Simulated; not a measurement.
# Ge4Fe6Li, a composed functional: a self-consistent calculation at fixed positions

Program: an electronic-structure code (development build), plane waves with its own PAW datasets. The cell is a slab in vacuum. It was generated, and needn't be a real material.

## Input

Lengths are in Å, energies in eV and positions fractional. Keys for the starting density, mixing and convergence are left out.

```yaml
crystal:
  lattice:
    - [4.962185, 0.0, 0.0]
    - [-0.565749, -7.245531, 0.0]
    - [0.0, 0.0, 19.56779798]
  atoms:
    - { symbol: Ge, position: [0.267259, 0.554103, 0.43438715] }
    - { symbol: Ge, position: [0.260608, 0.677903, 0.56451372] }
    - { symbol: Ge, position: [0.719724, 0.077835, 0.55588939] }
    - { symbol: Ge, position: [0.743363, 0.202785, 0.464876] }
    - { symbol: Fe, position: [0.244375, 0.275276, 0.46585943] }
    - { symbol: Fe, position: [0.253739, 0.975426, 0.53482351] }
    - { symbol: Li, position: [0.778504, 0.633577, 0.50425753] }
    - { symbol: Fe, position: [0.512633, 0.841512, 0.44773501] }
    - { symbol: Fe, position: [0.526689, 0.412897, 0.55269966] }
    - { symbol: Fe, position: [0.990907, 0.394068, 0.56561285] }
    - { symbol: Fe, position: [0.009194, 0.903992, 0.44515993] }
kpoints:
  mp_grid: { grid: [4, 3, 1], shift: [0.5, 0.5, 0.0] }
magnetization:
  spin_polarized: false
scf:
  occupations: { method: fermi_dirac }
  lower_state_search: "off"
hamiltonian:
  pseudopotentials: { kind: paw }
  xc: { exchange: { slater: 0.71, b88: 0.29 }, correlation: pbesol }
efield:
  axis: 3
  dipole_correction: true
  amplitude: 0.282
basis:
  ecutwfc: 420
```

## Result

- Free energy: -43622.7666 eV per cell, -3965.7061 eV per atom (its zero depends on the PAW datasets)
- Energy extrapolated to zero smearing: -43622.3772 eV per cell
- Valence electrons: 155
- k-points at the start of the run: 6
- Spin: not polarised

Electrons near each atom are the smooth valence density's integral over a sphere (radii in Å: Ge 1.40, Fe 1.40, Li 1.40). The spheres may overlap, only waves up to 11 Å⁻¹ are summed, and the values aren't ionic charges.

| Atom | Electrons |
|---|---|
| Ge 1 | 13.10 |
| Ge 2 | 13.09 |
| Ge 3 | 13.36 |
| Ge 4 | 13.45 |
| Fe 5 | 15.96 |
| Fe 6 | 15.93 |
| Li 7 | 3.29 |
| Fe 8 | 15.61 |
| Fe 9 | 15.76 |
| Fe 10 | 15.67 |
| Fe 11 | 15.60 |

Long-wave Fourier components of the smooth valence density, as its integral over the cell times exp(-iG·r), in electrons:

| h k l | d, Å | Re | Im |
|---|---|---|---|
| 0 0 1 | 19.568 | -145 | 2.75 |
| 0 0 2 | 9.784 | 118 | -4.56 |
| 0 1 0 | 7.245 | 3.90 | -8.99 |
| 0 1 1 | 6.795 | 1.13 | 3.05 |
| 0 1 -1 | 6.795 | -10.7 | 15.4 |
| 0 0 3 | 6.523 | -79.7 | 4.79 |
| 0 1 2 | 5.823 | -3.37 | 1.37 |
| 0 1 -2 | 5.823 | 17.4 | -21.0 |
| 1 0 0 | 4.947 | -4.14 | -22.2 |
| 0 0 4 | 4.892 | 37.2 | -3.26 |
| 0 1 3 | 4.848 | 2.63 | -3.67 |
| 0 1 -3 | 4.848 | -22.3 | 24.6 |
| 1 0 1 | 4.796 | 1.79 | 20.9 |
| 1 0 -1 | 4.796 | 6.72 | 20.4 |

This state isn't known to be the ground state.
